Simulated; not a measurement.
# Au4Pd2, PBE: a self-consistent calculation at fixed positions

Program: an electronic-structure code (development build), plane waves with its own PAW datasets. The cell is a known structure type with other elements put in, at an estimated volume. It was generated, and needn't be a real material.

## Input

Lengths are in Å, energies in eV and positions fractional. Keys for the starting density, mixing and convergence are left out.

```yaml
crystal:
  lattice:
    - [0.0, 0.0, 5.163668]
    - [3.177541, -3.177541, 2.581834]
    - [3.177541, 3.177541, -2.581834]
  atoms:
    - { symbol: Au, position: [0.6635, 0.5, 0.827] }
    - { symbol: Au, position: [0.1635, 0.173, 0.5] }
    - { symbol: Au, position: [0.3365, 0.5, 0.173] }
    - { symbol: Au, position: [0.8365, 0.827, 0.5] }
    - { symbol: Pd, position: [0.25, 0.0, 0.0] }
    - { symbol: Pd, position: [0.75, 0.0, 0.0] }
kpoints:
  mp_grid: { grid: [5, 4, 4], shift: [0.0, 0.5, 0.5] }
magnetization:
  spin_polarized: false
scf:
  occupations: { method: cold, width: 0.0807 }
  lower_state_search: "off"
hamiltonian:
  pseudopotentials: { kind: paw }
  xc: pbe
basis:
  ecutwfc: 420
```

## Result

- Free energy: -66542.0771 eV per cell, -11090.3462 eV per atom (its zero depends on the PAW datasets)
- Energy extrapolated to zero smearing: -66542.0757 eV per cell
- Valence electrons: 112
- k-points at the start of the run: 26
- Spin: not polarised

Electrons near each atom are the smooth valence density's integral over a sphere (radii in Å: Au 1.40, Pd 1.40). The spheres may overlap, only waves up to 11 Å⁻¹ are summed, and the values aren't ionic charges.

| Atom | Electrons |
|---|---|
| Au 1 | 17.80 |
| Au 2 | 17.80 |
| Au 3 | 17.80 |
| Au 4 | 17.80 |
| Pd 5 | 17.55 |
| Pd 6 | 17.55 |

Long-wave Fourier components of the smooth valence density, as its integral over the cell times exp(-iG·r), in electrons:

| h k l | d, Å | Re | Im |
|---|---|---|---|
| 0 0 1 | 4.494 | 13.1 | 0.00 |
| 0 1 0 | 4.494 | 13.1 | 0.00 |
| 0 1 1 | 3.178 | 1.41 | 0.00 |
| 0 1 -1 | 3.178 | 1.41 | 0.00 |
| 2 1 -1 | 2.582 | 20.0 | 0.00 |
| 1 0 1 | 2.490 | -29.2 | 0.00 |
| 1 0 -2 | 2.490 | 29.2 | 0.00 |
| 1 1 1 | 2.490 | 29.2 | 0.00 |
| 1 1 -2 | 2.490 | -29.2 | 0.00 |
| 1 2 0 | 2.490 | -29.2 | 0.00 |
| 1 2 -1 | 2.490 | 29.2 | 0.00 |
| 1 -1 0 | 2.490 | 29.2 | 0.00 |
| 1 -1 -1 | 2.490 | -29.2 | 0.00 |
| 0 0 2 | 2.247 | 24.8 | 0.00 |

This state isn't known to be the ground state.
